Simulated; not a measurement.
# Ba2ReS6Mg, a composed functional: a self-consistent calculation at fixed positions

Program: an electronic-structure code (development build), plane waves with its own PAW datasets. The cell is a known structure type with other elements put in, then strained and with its atoms displaced. It was generated, and needn't be a real material.

## Input

Lengths are in Å, energies in eV and positions fractional. Keys for the starting density, mixing and convergence are left out.

```yaml
crystal:
  lattice:
    - [0.007222, 4.659805, 4.671984]
    - [4.669481, -0.005588, 4.684795]
    - [4.676991, 4.680125, -0.013098]
  atoms:
    - { symbol: Ba, position: [0.23695, 0.244654, 0.289187] }
    - { symbol: Ba, position: [0.732732, 0.727744, 0.760333] }
    - { symbol: Re, position: [0.984585, 0.971955, 0.01868] }
    - { symbol: S, position: [0.76779, 0.257088, 0.237685] }
    - { symbol: S, position: [0.242469, 0.734458, 0.242173] }
    - { symbol: S, position: [0.285864, 0.760084, 0.765774] }
    - { symbol: S, position: [0.76117, 0.293054, 0.713564] }
    - { symbol: S, position: [0.225105, 0.27699, 0.752676] }
    - { symbol: S, position: [0.741116, 0.765544, 0.27523] }
    - { symbol: Mg, position: [0.509377, 0.488456, 0.50239] }
kpoints:
  mp_grid: { grid: [4, 4, 4], shift: [0.5, 0.5, 0.0] }
magnetization:
  spin_polarized: false
scf:
  occupations: { method: fermi_dirac, width: 0.0394 }
  lower_state_search: "off"
hamiltonian:
  pseudopotentials: { kind: paw }
  xc: { exchange: { pbe: 0.76, rpbe: 0.24 }, correlation: pbe }
basis:
  ecutwfc: 420
```

## Result

- Free energy: -30125.4794 eV per cell, -3012.5479 eV per atom (its zero depends on the PAW datasets)
- Energy extrapolated to zero smearing: -30125.4667 eV per cell
- Valence electrons: 81
- k-points at the start of the run: 32
- Spin: not polarised

Electrons near each atom are the smooth valence density's integral over a sphere (radii in Å: Ba 1.40, Re 1.40, S 1.32, Mg 1.40). The spheres may overlap, only waves up to 11 Å⁻¹ are summed, and the values aren't ionic charges.

| Atom | Electrons |
|---|---|
| Ba 1 | 7.39 |
| Ba 2 | 7.43 |
| Re 3 | 14.03 |
| S 4 | 5.47 |
| S 5 | 5.54 |
| S 6 | 5.58 |
| S 7 | 5.50 |
| S 8 | 5.41 |
| S 9 | 5.68 |
| Mg 10 | 9.65 |

Long-wave Fourier components of the smooth valence density, as its integral over the cell times exp(-iG·r), in electrons:

| h k l | d, Å | Re | Im |
|---|---|---|---|
| 0 0 1 | 5.415 | 1.45 | -1.04 |
| 0 1 0 | 5.403 | 0.54 | 1.44 |
| 1 1 1 | 5.395 | 9.06 | 1.43 |
| 1 0 0 | 5.384 | 3.72 | 1.76 |
| 1 1 0 | 4.685 | 15.5 | -1.50 |
| 1 0 1 | 4.673 | 15.9 | -2.61 |
| 0 1 1 | 4.670 | 16.1 | 1.12 |
| 0 1 -1 | 3.318 | 17.9 | 6.73 |
| 1 1 2 | 3.308 | 18.1 | -1.69 |
| 1 0 -1 | 3.307 | 17.7 | 2.49 |
| 1 2 1 | 3.307 | 17.6 | 7.47 |
| 2 1 1 | 3.299 | 17.2 | 0.32 |
| 1 -1 0 | 3.298 | 17.9 | -0.01 |
| 1 1 -1 | 2.829 | -0.87 | 3.24 |

This state isn't known to be the ground state.
